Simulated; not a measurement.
# Ru2Ce2B2, a composed functional +U: a self-consistent calculation at fixed positions

Program: an electronic-structure code (development build), plane waves with its own PAW datasets. The cell is a known structure type with other elements put in, then strained and with its atoms displaced. It was generated, and needn't be a real material.

## Input

Lengths are in Å, energies in eV and positions fractional. Keys for the starting density, mixing and convergence are left out.

```yaml
crystal:
  lattice:
    - [4.013656, 0.048251, 0.048288]
    - [0.048251, 4.09062, 0.003938]
    - [0.079318, 0.006468, 6.699222]
  atoms:
    - { symbol: Ru, position: [0.767555, 0.197265, 0.985814] }
    - { symbol: Ru, position: [0.278075, 0.714422, 0.998885] }
    - { symbol: Ce, position: [0.225851, 0.26707, 0.67499] }
    - { symbol: Ce, position: [0.684088, 0.699076, 0.314831] }
    - { symbol: B, position: [0.161866, 0.223132, 0.192069] }
    - { symbol: B, position: [0.706387, 0.757404, 0.862195] }
kpoints:
  mp_grid: { grid: [5, 5, 3], shift: [0.0, 0.0, 0.0] }
magnetization:
  spin_polarized: false
scf:
  occupations: { method: gaussian, width: 0.0485 }
hamiltonian:
  pseudopotentials: { kind: paw }
  xc: { exchange: r2scan, correlation: pbe }
  hubbard:
    projectors: all-electron-ortho-atomic
    sites: [{ species: Ce, l: f, u: 5.69, j: 0.44 }]
basis:
  ecutwfc: 500
```

## Result

- Free energy: -25268.1609 eV per cell, -4211.3601 eV per atom (its zero depends on the PAW datasets)
- Energy extrapolated to zero smearing: -25268.1582 eV per cell
- Valence electrons: 62
- k-points at the start of the run: 38
- Spin: not polarised

Electrons near each atom are the smooth valence density's integral over a sphere (radii in Å: Ru 1.40, Ce 1.40, B 1.15). The spheres may overlap, only waves up to 11 Å⁻¹ are summed, and the values aren't ionic charges.

| Atom | Electrons |
|---|---|
| Ru 1 | 15.53 |
| Ru 2 | 15.53 |
| Ce 3 | 9.33 |
| Ce 4 | 9.33 |
| B 5 | 2.62 |
| B 6 | 3.11 |

Eigenvalues of the Hubbard occupation matrices (for one spin):

- Ce 3 4f: 0.01 0.01 0.01 0.01 0.02 0.02 0.31
- Ce 4 4f: 0.01 0.01 0.01 0.02 0.02 0.03 0.26

Long-wave Fourier components of the smooth valence density, as its integral over the cell times exp(-iG·r), in electrons:

| h k l | d, Å | Re | Im |
|---|---|---|---|
| 0 0 1 | 6.698 | 23.2 | 0.65 |
| 0 1 0 | 4.090 | -1.19 | 0.02 |
| 1 0 0 | 4.012 | -1.94 | -0.18 |
| 0 1 1 | 3.493 | 10.2 | 2.56 |
| 0 1 -1 | 3.488 | -5.61 | 0.16 |
| 1 0 1 | 3.478 | 5.88 | 2.89 |
| 1 0 -1 | 3.406 | -6.22 | -0.62 |
| 0 0 2 | 3.349 | 12.6 | 2.24 |
| 1 1 0 | 2.899 | 9.05 | -1.68 |
| 1 -1 0 | 2.830 | -6.52 | 9.93 |
| 1 1 1 | 2.678 | 16.0 | 2.77 |
| 1 1 -1 | 2.643 | 21.0 | 2.75 |
| 1 -1 1 | 2.622 | -17.9 | 5.86 |
| 1 0 2 | 2.602 | -7.95 | -1.57 |

This state isn't known to be the ground state.
